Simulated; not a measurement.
# Cr3K2, PBEsol: a self-consistent calculation at fixed positions

Program: an electronic-structure code (development build), plane waves with its own PAW datasets. The cell is a known structure type with other elements put in, then strained and with its atoms displaced. It was generated, and needn't be a real material.

## Input

Lengths are in Å, energies in eV and positions fractional. Keys for the starting density, mixing and convergence are left out.

```yaml
crystal:
  lattice:
    - [0.000405, 5.222429, -0.006876]
    - [4.574202, 0.000356, 0.006002]
    - [2.281145, 2.617595, -4.703942]
  atoms:
    - { symbol: Cr, position: [0.021593, 0.985184, 0.993942] }
    - { symbol: Cr, position: [0.245886, 0.471303, 0.015887] }
    - { symbol: Cr, position: [0.740606, 0.499214, 0.000234] }
    - { symbol: K, position: [0.66959, 0.199765, 0.587984] }
    - { symbol: K, position: [0.305296, 0.797423, 0.380511] }
kpoints:
  mp_grid: { grid: [4, 5, 4], shift: [0.5, 0.5, 0.5] }
magnetization:
  spin_polarized: false
scf:
  occupations: { method: fermi_dirac }
  lower_state_search: "off"
hamiltonian:
  pseudopotentials: { kind: paw }
  xc: pbesol
basis:
  ecutwfc: 420
```

## Result

- Free energy: -13069.3720 eV per cell, -2613.8744 eV per atom (its zero depends on the PAW datasets)
- Energy extrapolated to zero smearing: -13069.1614 eV per cell
- Valence electrons: 60
- k-points at the start of the run: 40
- Spin: not polarised

Electrons near each atom are the smooth valence density's integral over a sphere (radii in Å: Cr 1.40, K 1.40). The spheres may overlap, only waves up to 11 Å⁻¹ are summed, and the values aren't ionic charges.

| Atom | Electrons |
|---|---|
| Cr 1 | 13.12 |
| Cr 2 | 13.20 |
| Cr 3 | 13.12 |
| K 4 | 7.98 |
| K 5 | 7.99 |

Long-wave Fourier components of the smooth valence density, as its integral over the cell times exp(-iG·r), in electrons:

| h k l | d, Å | Re | Im |
|---|---|---|---|
| 0 0 1 | 4.704 | 24.3 | -1.81 |
| 1 0 1 | 4.571 | 7.06 | -1.65 |
| 1 0 0 | 4.561 | 5.55 | -2.02 |
| 0 1 0 | 4.118 | -7.15 | -0.95 |
| 0 1 1 | 4.109 | -6.91 | 0.98 |
| 1 1 1 | 3.441 | -1.37 | -2.15 |
| 1 -1 0 | 3.441 | 0.79 | -3.17 |
| 1 -1 1 | 2.782 | 19.3 | -0.61 |
| 1 1 0 | 2.778 | 14.5 | 0.09 |
| 1 1 2 | 2.777 | 16.8 | 2.51 |
| 1 -1 -1 | 2.772 | 16.2 | -2.50 |
| 1 0 2 | 2.691 | 13.4 | 1.45 |
| 1 0 -1 | 2.685 | 17.0 | -1.61 |
| 2 0 1 | 2.611 | -0.08 | -0.35 |

This state isn't known to be the ground state.
